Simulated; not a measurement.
# BiAg, a composed functional: a self-consistent calculation at fixed positions

Program: an electronic-structure code (development build), plane waves with its own PAW datasets. The cell is a known structure type with other elements put in, then strained and with its atoms displaced. It was generated, and needn't be a real material.

## Input

Lengths are in Å, energies in eV and positions fractional. Keys for the starting density, mixing and convergence are left out.

```yaml
crystal:
  lattice:
    - [0.001717, 2.990774, 2.981473]
    - [2.987128, -0.00617, 2.989361]
    - [2.97098, 2.982513, 0.009978]
  atoms:
    - { symbol: Bi, position: [0.036841, 0.976828, 0.86062] }
    - { symbol: Ag, position: [0.515209, 0.547231, 0.49478] }
kpoints:
  mp_grid: { grid: [5, 5, 5], shift: [0.0, 0.0, 0.5] }
magnetization:
  spin_polarized: false
scf:
  occupations: { method: cold, width: 0.0652 }
  lower_state_search: "off"
hamiltonian:
  pseudopotentials: { kind: paw }
  xc: { exchange: { b88: 0.75, rpbe: 0.25 }, correlation: lda }
basis:
  ecutwfc: 420
```

## Result

- Free energy: -20190.1802 eV per cell, -10095.0901 eV per atom (its zero depends on the PAW datasets)
- Energy extrapolated to zero smearing: -20190.1797 eV per cell
- Valence electrons: 34
- k-points at the start of the run: 63
- Spin: not polarised

Electrons near each atom are the smooth valence density's integral over a sphere (radii in Å: Bi 1.40, Ag 1.40). The spheres may overlap, only waves up to 11 Å⁻¹ are summed, and the values aren't ionic charges.

| Atom | Electrons |
|---|---|
| Bi 1 | 12.98 |
| Ag 2 | 18.28 |

Long-wave Fourier components of the smooth valence density, as its integral over the cell times exp(-iG·r), in electrons:

| h k l | d, Å | Re | Im |
|---|---|---|---|
| 0 1 0 | 3.456 | -4.28 | 5.38 |
| 1 1 1 | 3.446 | -6.57 | 11.3 |
| 1 0 0 | 3.444 | -4.97 | -0.76 |
| 0 0 1 | 3.431 | -8.00 | 6.51 |
| 1 0 1 | 2.990 | 18.9 | 3.89 |
| 1 1 0 | 2.980 | 19.4 | -5.49 |
| 0 1 1 | 2.978 | 16.2 | 3.29 |
| 1 -1 0 | 2.115 | 13.3 | 0.05 |
| 1 2 1 | 2.113 | 9.97 | -1.63 |
| 2 1 1 | 2.111 | 12.2 | -1.39 |
| 0 1 -1 | 2.110 | 12.1 | -6.12 |
| 1 1 2 | 2.105 | 8.01 | 1.89 |
| 1 0 -1 | 2.100 | 11.0 | -5.40 |
| 1 -1 1 | 1.805 | -3.85 | -0.03 |

This state isn't known to be the ground state.
